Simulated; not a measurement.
# GaHSnBa, PBE: a self-consistent calculation at fixed positions

Program: an electronic-structure code (development build), plane waves with its own PAW datasets. The cell matches entry 4124025 of the Crystallography Open Database, at 1.029 times its volume per atom.

## Input

Lengths are in Å, energies in eV and positions fractional. Keys for the starting density, mixing and convergence are left out.

```yaml
crystal:
  lattice:
    - [4.634742, 0.0, 0.0]
    - [-2.317371, 4.013805, 0.0]
    - [0.0, 0.0, 5.476917]
  atoms:
    - { symbol: Ga, position: [0.6667, 0.3333, 0.5877] }
    - { symbol: H, position: [0.6667, 0.3333, 0.9092] }
    - { symbol: Sn, position: [0.3333, 0.6667, 0.4594] }
    - { symbol: Ba, position: [0.0, 0.0, 0.0] }
kpoints:
  mp_grid: { grid: [5, 5, 4], shift: [0.0, 0.0, 0.5] }
magnetization:
  spin_polarized: false
scf:
  occupations: { method: fermi_dirac }
  lower_state_search: "off"
hamiltonian:
  pseudopotentials: { kind: paw }
  xc: pbe
basis:
  ecutwfc: 420
```

## Result

- Free energy: -15774.6682 eV per cell, -3943.6670 eV per atom (its zero depends on the PAW datasets)
- Energy extrapolated to zero smearing: -15774.6652 eV per cell
- Valence electrons: 38
- k-points at the start of the run: 30
- Spin: not polarised

Electrons near each atom are the smooth valence density's integral over a sphere (radii in Å: Ga 1.40, H 0.66, Sn 1.40, Ba 1.40). The spheres may overlap, only waves up to 11 Å⁻¹ are summed, and the values aren't ionic charges.

| Atom | Electrons |
|---|---|
| Ga 1 | 12.01 |
| H 2 | 0.65 |
| Sn 3 | 12.30 |
| Ba 4 | 7.33 |

Long-wave Fourier components of the smooth valence density, as its integral over the cell times exp(-iG·r), in electrons:

| h k l | d, Å | Re | Im |
|---|---|---|---|
| 0 0 1 | 5.477 | -13.4 | 3.53 |
| 0 1 0 | 4.014 | -5.54 | -0.94 |
| 1 0 0 | 4.014 | -5.54 | 0.94 |
| 1 -1 0 | 4.014 | -5.54 | -0.94 |
| 0 1 1 | 3.237 | 18.4 | -2.42 |
| 0 1 -1 | 3.237 | 5.21 | 0.69 |
| 1 0 1 | 3.237 | 5.21 | -0.69 |
| 1 0 -1 | 3.237 | 18.4 | 2.42 |
| 1 -1 1 | 3.237 | 18.4 | -2.42 |
| 1 -1 -1 | 3.237 | 5.22 | 0.69 |
| 0 0 2 | 2.739 | 13.5 | -3.44 |
| 1 1 0 | 2.317 | 16.3 | 0.00 |
| 1 -2 0 | 2.317 | 16.3 | 0.00 |
| 2 -1 0 | 2.317 | 16.3 | 0.00 |

This state isn't known to be the ground state.
